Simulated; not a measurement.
# Fe4Si2O8, PBE +U: a self-consistent calculation at fixed positions

Program: an electronic-structure code (development build), plane waves with its own PAW datasets. The cell is a known structure type with other elements put in, at an estimated volume. It was generated, and needn't be a real material.

## Input

Lengths are in Å, energies in eV and positions fractional. Keys for the starting density, mixing and convergence are left out.

```yaml
crystal:
  lattice:
    - [0.0, 4.07886174, 4.07886174]
    - [4.07886174, 0.0, 4.07886174]
    - [4.07886174, 4.07886174, 0.0]
  atoms:
    - { symbol: Fe, position: [0.5, 0.5, 0.5], spin: 4.0 }
    - { symbol: Fe, position: [0.0, 0.5, 0.5], spin: 4.0 }
    - { symbol: Fe, position: [0.5, 0.5, 0.0], spin: 4.0 }
    - { symbol: Fe, position: [0.5, 0.0, 0.5], spin: 4.0 }
    - { symbol: Si, position: [0.125, 0.125, 0.125] }
    - { symbol: Si, position: [0.875, 0.875, 0.875] }
    - { symbol: O, position: [0.2439, 0.2439, 0.2439] }
    - { symbol: O, position: [0.2317, 0.7561, 0.7561] }
    - { symbol: O, position: [0.2439, 0.2439, 0.7683] }
    - { symbol: O, position: [0.7561, 0.2317, 0.7561] }
    - { symbol: O, position: [0.7683, 0.2439, 0.2439] }
    - { symbol: O, position: [0.7561, 0.7561, 0.7561] }
    - { symbol: O, position: [0.2439, 0.7683, 0.2439] }
    - { symbol: O, position: [0.7561, 0.7561, 0.2317] }
kpoints:
  mp_grid: { grid: [4, 4, 4], shift: [0.0, 0.0, 0.0] }
magnetization:
  spin_polarized: true
scf:
  occupations: { method: cold, width: 0.0361 }
  lower_state_search: full
hamiltonian:
  pseudopotentials: { kind: paw }
  xc: pbe
  hubbard:
    projectors: all-electron-ortho-atomic
    sites: [{ species: Fe, l: d, u: 3.29, j: 0.85 }]
basis:
  ecutwfc: 420
```

## Result

- Free energy: -23733.3312 eV per cell, -1695.2379 eV per atom (its zero depends on the PAW datasets)
- Energy extrapolated to zero smearing: -23733.3312 eV per cell
- Valence electrons: 120
- k-points at the start of the run: 36 (the crystal's symmetry wasn't imposed)
- Spin: collinear
- Total spin moment of the cell: about 8.0 μB

Electrons near each atom are the smooth valence density's integral over a sphere (radii in Å: Fe 1.40, Si 1.40, O 0.95). The spheres may overlap, only waves up to 11 Å⁻¹ are summed, and the values aren't ionic charges. The spin moments are the program's own, from other spheres that don't overlap.

| Atom | Electrons | Spin moment, μB |
|---|---|---|
| Fe 1 | 15.67 | 3.38 |
| Fe 2 | 15.67 | -3.35 |
| Fe 3 | 15.67 | 3.38 |
| Fe 4 | 15.67 | 3.38 |
| Si 5 | 6.39 | 0.01 |
| Si 6 | 6.39 | 0.01 |
| O 7 | 5.86 | 0.04 |
| O 8 | 5.86 | 0.11 |
| O 9 | 5.86 | 0.04 |
| O 10 | 5.86 | 0.04 |
| O 11 | 5.86 | 0.11 |
| O 12 | 5.86 | 0.04 |
| O 13 | 5.86 | 0.04 |
| O 14 | 5.86 | 0.04 |

Long-wave Fourier components of the smooth valence density, as its integral over the cell times exp(-iG·r), in electrons:

| h k l | d, Å | Re | Im |
|---|---|---|---|
| 0 0 1 | 4.710 | -21.6 | 0.00 |
| 0 1 0 | 4.710 | -21.6 | 0.00 |
| 1 0 0 | 4.710 | -21.7 | 0.00 |
| 1 1 1 | 4.710 | 21.6 | 0.00 |
| 0 1 1 | 4.079 | -0.04 | 0.00 |
| 1 0 1 | 4.079 | 0.04 | 0.00 |
| 1 1 0 | 4.079 | 0.04 | 0.00 |
| 0 1 -1 | 2.884 | 1.94 | 0.00 |
| 1 0 -1 | 2.884 | 1.90 | 0.00 |
| 1 1 2 | 2.884 | -1.94 | 0.00 |
| 1 2 1 | 2.884 | -1.94 | 0.00 |
| 1 -1 0 | 2.884 | 1.90 | 0.00 |
| 2 1 1 | 2.884 | -1.90 | 0.00 |
| 0 1 2 | 2.460 | -21.3 | 0.00 |

This state isn't known to be the ground state.
